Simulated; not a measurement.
# Yb4Mg4Pd4, a composed functional: a self-consistent calculation at fixed positions

Program: an electronic-structure code (development build), plane waves with its own PAW datasets. The cell is disordered. It was generated, and needn't be a real material.

## Input

Lengths are in Å, energies in eV and positions fractional. Keys for the starting density, mixing and convergence are left out.

```yaml
crystal:
  lattice:
    - [7.177481, 0.371498, -0.898324]
    - [0.523936, 6.282474, 0.333323]
    - [-0.392765, -0.923215, 6.653424]
  atoms:
    - { symbol: Yb, position: [0.480854, 0.671663, 0.453669] }
    - { symbol: Yb, position: [0.825394, 0.117796, 0.321427] }
    - { symbol: Yb, position: [0.512901, 0.195274, 0.621542] }
    - { symbol: Yb, position: [0.749446, 0.57664, 0.115651] }
    - { symbol: Mg, position: [0.118824, 0.90337, 0.633491] }
    - { symbol: Mg, position: [0.886681, 0.526407, 0.625805] }
    - { symbol: Mg, position: [0.25863, 0.229402, 0.929933] }
    - { symbol: Mg, position: [0.460802, 0.846828, 0.873818] }
    - { symbol: Pd, position: [0.23288, 0.037913, 0.272093] }
    - { symbol: Pd, position: [0.150255, 0.458687, 0.25597] }
    - { symbol: Pd, position: [0.888999, 0.167802, 0.899098] }
    - { symbol: Pd, position: [0.060756, 0.768948, 0.986247] }
kpoints:
  mp_grid: { grid: [3, 3, 3], shift: [0.5, 0.0, 0.0] }
magnetization:
  spin_polarized: false
scf:
  occupations: { method: fermi_dirac, width: 0.023 }
  lower_state_search: "off"
hamiltonian:
  pseudopotentials: { kind: paw }
  xc: { exchange: { pbe: 0.14, rpbe: 0.86 }, correlation: lda }
basis:
  ecutwfc: 420
```

## Result

- Free energy: -91430.0305 eV per cell, -7619.1692 eV per atom (its zero depends on the PAW datasets)
- Energy extrapolated to zero smearing: -91430.0259 eV per cell
- Valence electrons: 208
- k-points at the start of the run: 14
- Spin: not polarised

Electrons near each atom are the smooth valence density's integral over a sphere (radii in Å: Yb 1.40, Mg 1.40, Pd 1.40). The spheres may overlap, only waves up to 11 Å⁻¹ are summed, and the values aren't ionic charges.

| Atom | Electrons |
|---|---|
| Yb 1 | 22.15 |
| Yb 2 | 22.08 |
| Yb 3 | 22.11 |
| Yb 4 | 22.13 |
| Mg 5 | 9.01 |
| Mg 6 | 8.88 |
| Mg 7 | 9.00 |
| Mg 8 | 9.07 |
| Pd 9 | 17.30 |
| Pd 10 | 17.27 |
| Pd 11 | 17.26 |
| Pd 12 | 17.27 |

Long-wave Fourier components of the smooth valence density, as its integral over the cell times exp(-iG·r), in electrons:

| h k l | d, Å | Re | Im |
|---|---|---|---|
| 1 0 0 | 7.069 | 10.1 | 3.62 |
| 0 0 1 | 6.594 | -0.96 | -23.1 |
| 0 1 0 | 6.248 | 8.76 | -6.75 |
| 1 0 -1 | 5.318 | 38.2 | 20.4 |
| 1 1 0 | 4.967 | 13.5 | -19.7 |
| 0 1 -1 | 4.696 | -8.89 | -6.05 |
| 1 0 1 | 4.443 | 37.4 | -11.4 |
| 1 -1 0 | 4.440 | -5.47 | -8.45 |
| 0 1 1 | 4.391 | 1.55 | 20.8 |
| 1 1 -1 | 4.359 | 3.55 | -6.18 |
| 1 -1 -1 | 3.798 | -15.1 | -0.39 |
| 1 1 1 | 3.665 | -27.9 | -5.86 |
| 1 -1 1 | 3.578 | 28.1 | -26.1 |
| 2 0 0 | 3.535 | 2.24 | 8.86 |

This state isn't known to be the ground state.
